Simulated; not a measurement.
# F2Ba2O2Cr, PBE +U: a self-consistent calculation at fixed positions

Program: an electronic-structure code (development build), plane waves with its own PAW datasets. The cell is a known structure type with other elements put in, at an estimated volume. It was generated, and needn't be a real material.

## Input

Lengths are in Å, energies in eV and positions fractional. Keys for the starting density, mixing and convergence are left out.

```yaml
crystal:
  lattice:
    - [0.0, 4.129479, 0.0]
    - [4.129479, 0.0, 0.0]
    - [2.064739, 2.064739, -7.00544]
  atoms:
    - { symbol: F, position: [0.75, 0.25, 0.5] }
    - { symbol: F, position: [0.25, 0.75, 0.5] }
    - { symbol: Ba, position: [0.3652, 0.3652, 0.2696] }
    - { symbol: Ba, position: [0.6348, 0.6348, 0.7304] }
    - { symbol: O, position: [0.5, 0.0, 0.0] }
    - { symbol: O, position: [0.0, 0.5, 0.0] }
    - { symbol: Cr, position: [0.0, 0.0, 0.0], spin: 0.36 }
kpoints:
  mp_grid: { grid: [5, 5, 3], shift: [0.0, 0.0, 0.0] }
magnetization:
  spin_polarized: true
scf:
  occupations: { method: gaussian, width: 0.0286 }
hamiltonian:
  pseudopotentials: { kind: paw }
  xc: pbe
  hubbard:
    projectors: all-electron-ortho-atomic
    sites: [{ species: Cr, l: d, u: 1.95, j: 0.83 }]
    double_counting: amf
basis:
  ecutwfc: 420
```

## Result

- Free energy: -18037.8518 eV per cell, -2576.8360 eV per atom (its zero depends on the PAW datasets)
- Energy extrapolated to zero smearing: -18037.8518 eV per cell
- Valence electrons: 60
- k-points at the start of the run: 24
- Spin: collinear, with every site's spin moment under 0.01 μB

Electrons near each atom are the smooth valence density's integral over a sphere (radii in Å: F 0.96, Ba 1.40, O 0.95, Cr 1.40). The spheres may overlap, only waves up to 11 Å⁻¹ are summed, and the values aren't ionic charges.

| Atom | Electrons |
|---|---|
| F 1 | 6.72 |
| F 2 | 6.72 |
| Ba 3 | 7.43 |
| Ba 4 | 7.43 |
| O 5 | 5.65 |
| O 6 | 5.65 |
| Cr 7 | 13.36 |

Eigenvalues of the Hubbard occupation matrices (spin up; spin down):

- Cr 7 3d: 0.08 0.10 0.27 0.93 0.98; 0.08 0.10 0.27 0.93 0.98

Long-wave Fourier components of the smooth valence density, as its integral over the cell times exp(-iG·r), in electrons:

| h k l | d, Å | Re | Im |
|---|---|---|---|
| 0 0 1 | 7.005 | 8.88 | 0.00 |
| 0 1 1 | 3.961 | 3.82 | 0.00 |
| 1 0 1 | 3.961 | 3.82 | 0.00 |
| 0 1 0 | 3.961 | 3.82 | 0.00 |
| 1 0 0 | 3.961 | 3.82 | 0.00 |
| 0 0 2 | 3.503 | 23.5 | 0.00 |
| 0 1 2 | 3.094 | 15.6 | 0.00 |
| 0 1 -1 | 3.094 | 15.6 | 0.00 |
| 1 0 2 | 3.094 | 15.6 | 0.00 |
| 1 0 -1 | 3.094 | 15.6 | 0.00 |
| 1 1 1 | 2.920 | -4.12 | 0.00 |
| 1 -1 0 | 2.920 | -4.12 | 0.00 |
| 1 1 2 | 2.695 | 10.0 | 0.00 |
| 1 1 0 | 2.695 | 10.0 | 0.00 |

This state isn't known to be the ground state.
